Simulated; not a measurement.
# Er2P2S8, PBE: a self-consistent calculation at fixed positions

Program: an electronic-structure code (development build), plane waves with its own PAW datasets. The cell is a known structure type with other elements put in, then strained and with its atoms displaced. It was generated, and needn't be a real material.

## Input

Lengths are in Å, energies in eV and positions fractional. Keys for the starting density, mixing and convergence are left out.

```yaml
crystal:
  lattice:
    - [-4.090719, 4.102163, 3.627203]
    - [4.043393, -4.093279, 3.562988]
    - [4.15181, 4.15437, -3.617054]
  atoms:
    - { symbol: Er, position: [0.891393, 0.132122, 0.729906] }
    - { symbol: Er, position: [0.111977, 0.865792, 0.288698] }
    - { symbol: P, position: [0.613368, 0.377725, 0.224959] }
    - { symbol: P, position: [0.399725, 0.61665, 0.751554] }
    - { symbol: S, position: [0.308968, 0.234464, 0.078869] }
    - { symbol: S, position: [0.245562, 0.681849, 0.941412] }
    - { symbol: S, position: [0.656155, 0.216555, 0.391184] }
    - { symbol: S, position: [0.272368, 0.30549, 0.58443] }
    - { symbol: S, position: [0.704089, 0.754274, 0.933775] }
    - { symbol: S, position: [0.799861, 0.735879, 0.436375] }
    - { symbol: S, position: [0.326013, 0.769604, 0.572916] }
    - { symbol: S, position: [0.766616, 0.358338, 0.049401] }
kpoints:
  mp_grid: { grid: [4, 4, 3], shift: [0.5, 0.0, 0.5] }
magnetization:
  spin_polarized: false
scf:
  occupations: { method: fermi_dirac }
  lower_state_search: "off"
hamiltonian:
  pseudopotentials: { kind: paw }
  xc: pbe
basis:
  ecutwfc: 420
```

## Result

- Free energy: -32900.5808 eV per cell, -2741.7151 eV per atom (its zero depends on the PAW datasets)
- Energy extrapolated to zero smearing: -32899.9714 eV per cell
- Valence electrons: 102
- k-points at the start of the run: 24
- Spin: not polarised

Electrons near each atom are the smooth valence density's integral over a sphere (radii in Å: Er 1.40, P 1.39, S 1.32). The spheres may overlap, only waves up to 11 Å⁻¹ are summed, and the values aren't ionic charges.

| Atom | Electrons |
|---|---|
| Er 1 | 19.94 |
| Er 2 | 20.11 |
| P 3 | 7.38 |
| P 4 | 7.33 |
| S 5 | 6.01 |
| S 6 | 5.54 |
| S 7 | 5.73 |
| S 8 | 5.98 |
| S 9 | 5.93 |
| S 10 | 5.73 |
| S 11 | 5.68 |
| S 12 | 5.80 |

Long-wave Fourier components of the smooth valence density, as its integral over the cell times exp(-iG·r), in electrons:

| h k l | d, Å | Re | Im |
|---|---|---|---|
| 0 0 1 | 5.859 | -5.35 | -0.02 |
| 1 -1 0 | 5.773 | 3.16 | -2.55 |
| 1 0 -1 | 5.440 | 6.75 | 2.41 |
| 1 0 0 | 5.429 | 16.9 | -0.43 |
| 0 1 -1 | 5.415 | -23.5 | -1.78 |
| 0 1 0 | 5.369 | 15.1 | 1.09 |
| 1 -1 1 | 4.128 | -44.7 | 2.85 |
| 1 -1 -1 | 4.097 | 43.0 | -0.56 |
| 1 1 -1 | 3.595 | -11.3 | -3.78 |
| 0 1 -2 | 3.301 | -2.55 | -0.48 |
| 1 0 -2 | 3.299 | -17.9 | -4.26 |
| 1 0 1 | 3.291 | -15.8 | 2.30 |
| 2 -1 0 | 3.276 | -11.2 | 0.49 |
| 2 -1 -1 | 3.271 | 20.2 | 2.88 |

This state isn't known to be the ground state.
